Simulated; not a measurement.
# Ta2I4O2, a composed functional: a self-consistent calculation at fixed positions

Program: an electronic-structure code (development build), plane waves with its own PAW datasets. The cell matches entry 2004011 of the Crystallography Open Database, at 1.008 times its volume per atom.

## Input

Lengths are in Å, energies in eV and positions fractional. Keys for the starting density, mixing and convergence are left out.

```yaml
crystal:
  lattice:
    - [0.0, 3.873354, 0.0]
    - [7.673409, -1.936677, 0.0]
    - [1.980767, 0.0, -7.220645]
  atoms:
    - { symbol: Ta, position: [0.00031, 0.00062, 0.7074] }
    - { symbol: Ta, position: [0.99969, 0.99938, 0.2926] }
    - { symbol: I, position: [0.12782, 0.25564, 0.9322] }
    - { symbol: I, position: [0.87218, 0.74436, 0.0678] }
    - { symbol: I, position: [0.15473, 0.30946, 0.4143] }
    - { symbol: I, position: [0.84527, 0.69054, 0.5857] }
    - { symbol: O, position: [0.4977, 0.9954, 0.707] }
    - { symbol: O, position: [0.5023, 0.0046, 0.293] }
kpoints:
  mp_grid: { grid: [3, 1, 2], shift: [0, 0, 0] }
magnetization:
  spin_polarized: false
scf:
  occupations: { method: fermi_dirac }
hamiltonian:
  pseudopotentials: { kind: paw }
  xc: { exchange: pbesol, correlation: pbesol, exx: { coeff: 0.069 } }
basis:
  ecutwfc: 420
```

## Result

The hybrid ran on the mesh above. Its free energy and density were then corrected to a 5×3×3 mesh, by adding the change that a PBEsol run showed between the two meshes.

- Free energy: -50517.9662 eV per cell, -6314.7458 eV per atom (its zero depends on the PAW datasets)
- Valence electrons: 106
- k-points at the start of the run: 4
- Spin: not polarised

Electrons near each atom are the smooth valence density's integral over a sphere (radii in Å: Ta 1.40, I 1.40, O 0.95). The spheres may overlap, only waves up to 11 Å⁻¹ are summed, and the values aren't ionic charges.

| Atom | Electrons |
|---|---|
| Ta 1 | 11.43 |
| Ta 2 | 11.43 |
| I 3 | 15.13 |
| I 4 | 15.13 |
| I 5 | 15.16 |
| I 6 | 15.16 |
| O 7 | 5.76 |
| O 8 | 5.76 |

Long-wave Fourier components of the smooth valence density, as the integral over the cell of the density times exp(-iG·r), in electrons:

| h k l | d, Å | Re | Im |
|---|---|---|---|
| 0 1 0 | 7.400 | 21.8 | 0.00 |
| 0 0 1 | 7.221 | -7.37 | 0.00 |
| 0 1 1 | 6.026 | -2.52 | 0.00 |
| 0 1 -1 | 4.596 | 1.56 | 0.00 |
| 1 0 0 | 3.747 | 36.0 | 0.00 |
| 1 -1 0 | 3.747 | 36.0 | 0.00 |
| 0 2 1 | 3.716 | -6.40 | 0.00 |
| 0 2 0 | 3.700 | -15.3 | 0.00 |
| 0 1 2 | 3.647 | 10.6 | 0.00 |
| 0 0 2 | 3.610 | 4.79 | 0.00 |
| 1 0 1 | 3.421 | -0.75 | 0.00 |
| 1 -1 -1 | 3.421 | -0.75 | 0.00 |
| 1 0 -1 | 3.239 | 4.40 | 0.00 |
| 1 -1 1 | 3.239 | 4.40 | 0.00 |

This state isn't known to be the ground state.
